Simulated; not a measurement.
# Ce2B2Al2, PBE: a self-consistent calculation at fixed positions

Program: an electronic-structure code (development build), plane waves with its own PAW datasets. The cell is a known structure type with other elements put in, then strained and with its atoms displaced. It was generated, and needn't be a real material.

## Input

Lengths are in Å, energies in eV and positions fractional. Keys for the starting density, mixing and convergence are left out.

```yaml
crystal:
  lattice:
    - [3.932405, 0.127738, -0.045537]
    - [0.127738, 4.077096, -0.064597]
    - [-0.076019, -0.107839, 6.780968]
  atoms:
    - { symbol: Ce, position: [0.263766, 0.251214, 0.670281] }
    - { symbol: Ce, position: [0.758379, 0.743299, 0.327265] }
    - { symbol: B, position: [0.247096, 0.269251, 0.175731] }
    - { symbol: B, position: [0.765569, 0.745683, 0.824236] }
    - { symbol: Al, position: [0.762477, 0.246259, 0.005144] }
    - { symbol: Al, position: [0.254594, 0.747062, 0.004342] }
kpoints:
  mp_grid: { grid: [5, 5, 3], shift: [0.0, 0.5, 0.5] }
magnetization:
  spin_polarized: false
scf:
  occupations: { method: fermi_dirac }
  lower_state_search: "off"
hamiltonian:
  pseudopotentials: { kind: paw }
  xc: pbe
basis:
  ecutwfc: 420
```

## Result

- Free energy: -14538.3675 eV per cell, -2423.0612 eV per atom (its zero depends on the PAW datasets)
- Energy extrapolated to zero smearing: -14538.1565 eV per cell
- Valence electrons: 36
- k-points at the start of the run: 38
- Spin: not polarised

Electrons near each atom are the smooth valence density's integral over a sphere (radii in Å: Ce 1.40, B 1.15, Al 1.40). The spheres may overlap, only waves up to 11 Å⁻¹ are summed, and the values aren't ionic charges.

| Atom | Electrons |
|---|---|
| Ce 1 | 9.38 |
| Ce 2 | 9.42 |
| B 3 | 2.65 |
| B 4 | 2.60 |
| Al 5 | 2.49 |
| Al 6 | 2.48 |

Long-wave Fourier components of the smooth valence density, as its integral over the cell times exp(-iG·r), in electrons:

| h k l | d, Å | Re | Im |
|---|---|---|---|
| 0 0 1 | 6.777 | -2.41 | -0.21 |
| 0 1 0 | 4.069 | -0.68 | 0.01 |
| 1 0 0 | 3.926 | 0.07 | 0.01 |
| 0 1 -1 | 3.537 | -7.08 | -0.25 |
| 0 1 1 | 3.442 | 6.86 | 0.41 |
| 1 0 -1 | 3.429 | -6.52 | 0.63 |
| 0 0 2 | 3.389 | -6.73 | -0.20 |
| 1 0 1 | 3.366 | 6.83 | -0.50 |
| 1 1 0 | 2.919 | -10.3 | 0.66 |
| 1 -1 0 | 2.740 | 9.28 | -0.58 |
| 1 1 -1 | 2.719 | 3.33 | -0.13 |
| 1 1 1 | 2.645 | 2.58 | -0.08 |
| 0 1 -2 | 2.644 | 7.87 | -0.09 |
| 1 0 -2 | 2.593 | 7.32 | -0.54 |

This state isn't known to be the ground state.
